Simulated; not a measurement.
# LiTb, r2SCAN: a self-consistent calculation at fixed positions

Program: an electronic-structure code (development build), plane waves with its own PAW datasets. The cell is a known structure type with other elements put in, at an estimated volume. It was generated, and needn't be a real material.

## Input

Lengths are in Å, energies in eV and positions fractional. Keys for the starting density, mixing and convergence are left out.

```yaml
crystal:
  lattice:
    - [3.460273, 0.0, 0.0]
    - [0.0, 3.460273, 0.0]
    - [0.0, 0.0, 3.460273]
  atoms:
    - { symbol: Li, position: [0.0, 0.0, 0.0] }
    - { symbol: Tb, position: [0.5, 0.5, 0.5] }
kpoints:
  mp_grid: { grid: [5, 5, 5], shift: [0.0, 0.0, 0.0] }
magnetization:
  spin_polarized: false
scf:
  occupations: { method: fermi_dirac }
  lower_state_search: standard
hamiltonian:
  pseudopotentials: { kind: paw }
  xc: r2scan
basis:
  ecutwfc: 500
```

## Result

- Free energy: -10155.7875 eV per cell, -5077.8937 eV per atom (its zero depends on the PAW datasets)
- Energy extrapolated to zero smearing: -10155.7176 eV per cell
- Valence electrons: 22
- k-points at the start of the run: 63 (the crystal's symmetry wasn't imposed)
- Spin: not polarised

Electrons near each atom are the smooth valence density's integral over a sphere (radii in Å: Li 1.40, Tb 1.40). The spheres may overlap, only waves up to 11 Å⁻¹ are summed, and the values aren't ionic charges.

| Atom | Electrons |
|---|---|
| Li 1 | 2.98 |
| Tb 2 | 16.86 |

Long-wave Fourier components of the smooth valence density, as its integral over the cell times exp(-iG·r), in electrons:

| h k l | d, Å | Re | Im |
|---|---|---|---|
| 0 0 1 | 3.460 | -10.7 | 0.00 |
| 0 1 0 | 3.460 | -10.7 | 0.00 |
| 1 0 0 | 3.460 | -10.7 | 0.00 |
| 0 1 1 | 2.447 | 11.4 | 0.00 |
| 0 1 -1 | 2.447 | 11.4 | 0.00 |
| 1 0 1 | 2.447 | 11.4 | 0.00 |
| 1 0 -1 | 2.447 | 11.4 | 0.00 |
| 1 1 0 | 2.447 | 11.4 | 0.00 |
| 1 -1 0 | 2.447 | 11.4 | 0.00 |
| 1 1 1 | 1.998 | -6.33 | 0.00 |
| 1 1 -1 | 1.998 | -6.33 | 0.00 |
| 1 -1 1 | 1.998 | -6.33 | 0.00 |
| 1 -1 -1 | 1.998 | -6.33 | 0.00 |
| 0 0 2 | 1.730 | 7.50 | 0.00 |

This state isn't known to be the ground state.
